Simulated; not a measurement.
# Ni2SnV, PBEsol with spin-orbit coupling: a self-consistent calculation at fixed positions

Program: an electronic-structure code (development build), plane waves with its own PAW datasets. The cell is strained, with displaced atoms. It was generated, and needn't be a real material.

## Input

Lengths are in Å, energies in eV and positions fractional. Keys for the starting density, mixing and convergence are left out.

```yaml
crystal:
  lattice:
    - [-0.016824, 2.934113, 2.863273]
    - [3.00728, -0.067631, 2.91408]
    - [3.032555, 3.010197, -0.092907]
  atoms:
    - { symbol: Ni, position: [0.281206, 0.224691, 0.242262] }
    - { symbol: Ni, position: [0.789682, 0.754187, 0.735135] }
    - { symbol: Sn, position: [0.95755, 0.005763, 0.021714] }
    - { symbol: V, position: [0.473508, 0.517201, 0.495037] }
kpoints:
  mp_grid: { grid: [5, 5, 5], shift: [0.5, 0.0, 0.0] }
magnetization:
  noncollinear: true
  spin_orbit: true
scf:
  occupations: { method: methfessel_paxton, width: 0.1515 }
hamiltonian:
  pseudopotentials: { kind: paw_fr }
  xc: pbesol
basis:
  ecutwfc: 420
```

## Result

- Free energy: -20447.9367 eV per cell, -5111.9842 eV per atom (its zero depends on the PAW datasets)
- Energy extrapolated to zero smearing: -20447.9382 eV per cell
- Valence electrons: 63
- k-points at the start of the run: 63
- Spin: spinor wavefunctions, with every site's spin moment under 0.01 μB

Electrons near each atom are the smooth valence density's integral over a sphere (radii in Å: Ni 1.38, Sn 1.40, V 1.40). The spheres may overlap, only waves up to 11 Å⁻¹ are summed, and the values aren't ionic charges.

| Atom | Electrons |
|---|---|
| Ni 1 | 18.04 |
| Ni 2 | 18.02 |
| Sn 3 | 12.73 |
| V 4 | 12.33 |

Long-wave Fourier components of the smooth valence density, as the integral over the cell of the density times exp(-iG·r), in electrons:

| h k l | d, Å | Re | Im |
|---|---|---|---|
| 0 0 1 | 3.527 | -0.73 | -1.61 |
| 0 1 0 | 3.487 | 2.74 | 0.85 |
| 1 0 0 | 3.407 | 0.52 | 0.70 |
| 1 1 1 | 3.381 | -2.83 | 0.28 |
| 0 1 1 | 3.028 | -10.6 | -5.85 |
| 1 0 1 | 3.003 | -10.7 | 6.90 |
| 1 1 0 | 2.932 | -10.5 | 6.53 |
| 0 1 -1 | 2.151 | 33.8 | -0.38 |
| 1 1 2 | 2.135 | 33.7 | 0.18 |
| 1 -1 0 | 2.130 | 32.3 | -2.95 |
| 1 0 -1 | 2.121 | 32.1 | -3.35 |
| 1 2 1 | 2.092 | 32.7 | -0.20 |
| 2 1 1 | 2.049 | 30.8 | -3.08 |
| 1 0 2 | 1.837 | 0.00 | -1.22 |

This state isn't known to be the ground state.
